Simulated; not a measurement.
# Ag4NiTl2S7, r2SCAN: a self-consistent calculation at fixed positions

Program: an electronic-structure code (development build), plane waves with its own PAW datasets. The cell is a known structure type with other elements put in, at an estimated volume. It was generated, and needn't be a real material.

## Input

Lengths are in Å, energies in eV and positions fractional. Keys for the starting density, mixing and convergence are left out.

```yaml
crystal:
  lattice:
    - [0.0, 5.637668, 0.0]
    - [6.128431, -2.818834, 0.0]
    - [1.313504, 0.0, -8.563802]
  atoms:
    - { symbol: Ag, position: [0.716, 0.42, 0.8605] }
    - { symbol: Ag, position: [0.296, 0.58, 0.1395] }
    - { symbol: Ni, position: [0.0, 0.0, 0.0] }
    - { symbol: Ag, position: [0.1599, 0.2818, 0.564] }
    - { symbol: Ag, position: [0.8781, 0.7182, 0.436] }
    - { symbol: Tl, position: [0.4205, 0.851, 0.7157] }
    - { symbol: Tl, position: [0.5695, 0.149, 0.2843] }
    - { symbol: S, position: [0.0621, 0.5722, 0.6503] }
    - { symbol: S, position: [0.4899, 0.4278, 0.3497] }
    - { symbol: S, position: [0.3257, 0.1254, 0.7826] }
    - { symbol: S, position: [0.2003, 0.8746, 0.2174] }
    - { symbol: S, position: [0.605, 0.724, 0.9107] }
    - { symbol: S, position: [0.881, 0.276, 0.0893] }
    - { symbol: S, position: [0.721, 0.0, 0.5] }
kpoints:
  mp_grid: { grid: [4, 3, 2], shift: [0.0, 0.5, 0.5] }
magnetization:
  spin_polarized: false
scf:
  occupations: { method: fermi_dirac }
  lower_state_search: "off"
hamiltonian:
  pseudopotentials: { kind: paw }
  xc: r2scan
basis:
  ecutwfc: 500
```

## Result

- Free energy: -65516.4164 eV per cell, -4679.7440 eV per atom (its zero depends on the PAW datasets)
- Energy extrapolated to zero smearing: -65516.2727 eV per cell
- Valence electrons: 162
- k-points at the start of the run: 12
- Spin: not polarised

Electrons near each atom are the smooth valence density's integral over a sphere (radii in Å: Ag 1.40, Ni 1.38, Tl 1.40, S 1.32). The spheres may overlap, only waves up to 11 Å⁻¹ are summed, and the values aren't ionic charges.

| Atom | Electrons |
|---|---|
| Ag 1 | 18.17 |
| Ag 2 | 18.17 |
| Ni 3 | 17.24 |
| Ag 4 | 18.18 |
| Ag 5 | 18.18 |
| Tl 6 | 11.92 |
| Tl 7 | 11.92 |
| S 8 | 5.59 |
| S 9 | 5.59 |
| S 10 | 5.52 |
| S 11 | 5.52 |
| S 12 | 5.54 |
| S 13 | 5.54 |
| S 14 | 5.59 |

Long-wave Fourier components of the smooth valence density, as its integral over the cell times exp(-iG·r), in electrons:

| h k l | d, Å | Re | Im |
|---|---|---|---|
| 0 0 1 | 8.564 | 1.75 | 0.00 |
| 0 1 0 | 6.058 | -5.72 | 0.00 |
| 0 1 1 | 5.342 | 8.44 | 0.00 |
| 1 0 0 | 5.111 | 8.40 | -2.75 |
| 1 -1 0 | 5.111 | 8.39 | -2.75 |
| 0 1 -1 | 4.626 | -5.35 | 0.00 |
| 1 0 1 | 4.518 | -7.74 | 2.49 |
| 1 -1 -1 | 4.518 | -7.74 | 2.49 |
| 0 0 2 | 4.282 | 12.1 | 0.00 |
| 1 0 -1 | 4.271 | 1.48 | 2.37 |
| 1 -1 1 | 4.271 | 1.48 | 2.37 |
| 0 1 2 | 3.777 | 4.45 | 0.00 |
| 1 0 2 | 3.391 | -5.19 | 1.21 |
| 1 -1 -2 | 3.391 | -5.19 | 1.21 |

This state isn't known to be the ground state.
